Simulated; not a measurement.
# H2BaGa2Si2Ce6, PBE: a self-consistent calculation at fixed positions

Program: an electronic-structure code (development build), plane waves with its own PAW datasets. The cell is a stack of two films. It was generated, and needn't be a real material.

## Input

Lengths are in Å, energies in eV and positions fractional. Keys for the starting density, mixing and convergence are left out.

```yaml
crystal:
  lattice:
    - [4.763829, -0.010756, -0.023216]
    - [-0.01117, 4.930258, 0.078146]
    - [-0.074612, 0.241826, 15.385672]
  atoms:
    - { symbol: H, position: [0.544804, 0.058668, 0.187378] }
    - { symbol: H, position: [0.54233, 0.287275, 0.041769] }
    - { symbol: Ba, position: [0.025972, 0.156867, 0.113389] }
    - { symbol: Ga, position: [0.540132, 0.704302, 0.200237] }
    - { symbol: Ga, position: [0.572061, 0.623786, 0.038445] }
    - { symbol: Si, position: [0.536777, 0.886314, 0.510357] }
    - { symbol: Si, position: [0.526611, 0.869639, 0.865883] }
    - { symbol: Ce, position: [0.023389, 0.365088, 0.512706] }
    - { symbol: Ce, position: [0.054891, 0.374831, 0.871296] }
    - { symbol: Ce, position: [0.559078, 0.382318, 0.338651] }
    - { symbol: Ce, position: [0.550081, 0.388968, 0.711331] }
    - { symbol: Ce, position: [0.067861, 0.861979, 0.351136] }
    - { symbol: Ce, position: [0.064581, 0.876396, 0.691219] }
kpoints:
  mp_grid: { grid: [4, 4, 2], shift: [0.5, 0.0, 0.0] }
magnetization:
  spin_polarized: false
scf:
  occupations: { method: fermi_dirac }
  lower_state_search: "off"
hamiltonian:
  pseudopotentials: { kind: paw }
  xc: pbe
basis:
  ecutwfc: 420
```

## Result

- Free energy: -54272.8268 eV per cell, -4174.8328 eV per atom (its zero depends on the PAW datasets)
- Energy extrapolated to zero smearing: -54272.1003 eV per cell
- Valence electrons: 118
- k-points at the start of the run: 16
- Spin: not polarised

Electrons near each atom are the smooth valence density's integral over a sphere (radii in Å: H 0.66, Ba 1.40, Ga 1.40, Si 1.40, Ce 1.40). The spheres may overlap, only waves up to 11 Å⁻¹ are summed, and the values aren't ionic charges.

| Atom | Electrons |
|---|---|
| H 1 | 0.64 |
| H 2 | 0.66 |
| Ba 3 | 7.37 |
| Ga 4 | 12.20 |
| Ga 5 | 12.00 |
| Si 6 | 2.92 |
| Si 7 | 2.92 |
| Ce 8 | 9.31 |
| Ce 9 | 9.28 |
| Ce 10 | 9.46 |
| Ce 11 | 9.39 |
| Ce 12 | 9.38 |
| Ce 13 | 9.36 |

Long-wave Fourier components of the smooth valence density, as its integral over the cell times exp(-iG·r), in electrons:

| h k l | d, Å | Re | Im |
|---|---|---|---|
| 0 0 1 | 15.379 | 0.22 | -7.39 |
| 0 0 2 | 7.690 | -9.31 | -3.37 |
| 0 0 3 | 5.127 | 5.57 | -10.9 |
| 0 1 0 | 4.928 | -15.7 | 5.15 |
| 1 0 0 | 4.764 | -6.32 | 3.14 |
| 0 1 1 | 4.737 | 5.46 | 5.33 |
| 0 1 -1 | 4.651 | -16.9 | 6.87 |
| 1 0 -1 | 4.563 | -17.9 | -8.33 |
| 1 0 1 | 4.538 | -7.11 | 18.4 |
| 0 1 2 | 4.210 | 2.13 | -8.08 |
| 0 1 -2 | 4.091 | -12.5 | -3.34 |
| 1 0 -2 | 4.067 | 2.57 | -7.42 |
| 1 0 2 | 4.032 | 11.7 | 10.0 |
| 0 0 4 | 3.845 | -0.62 | -0.62 |

This state isn't known to be the ground state.
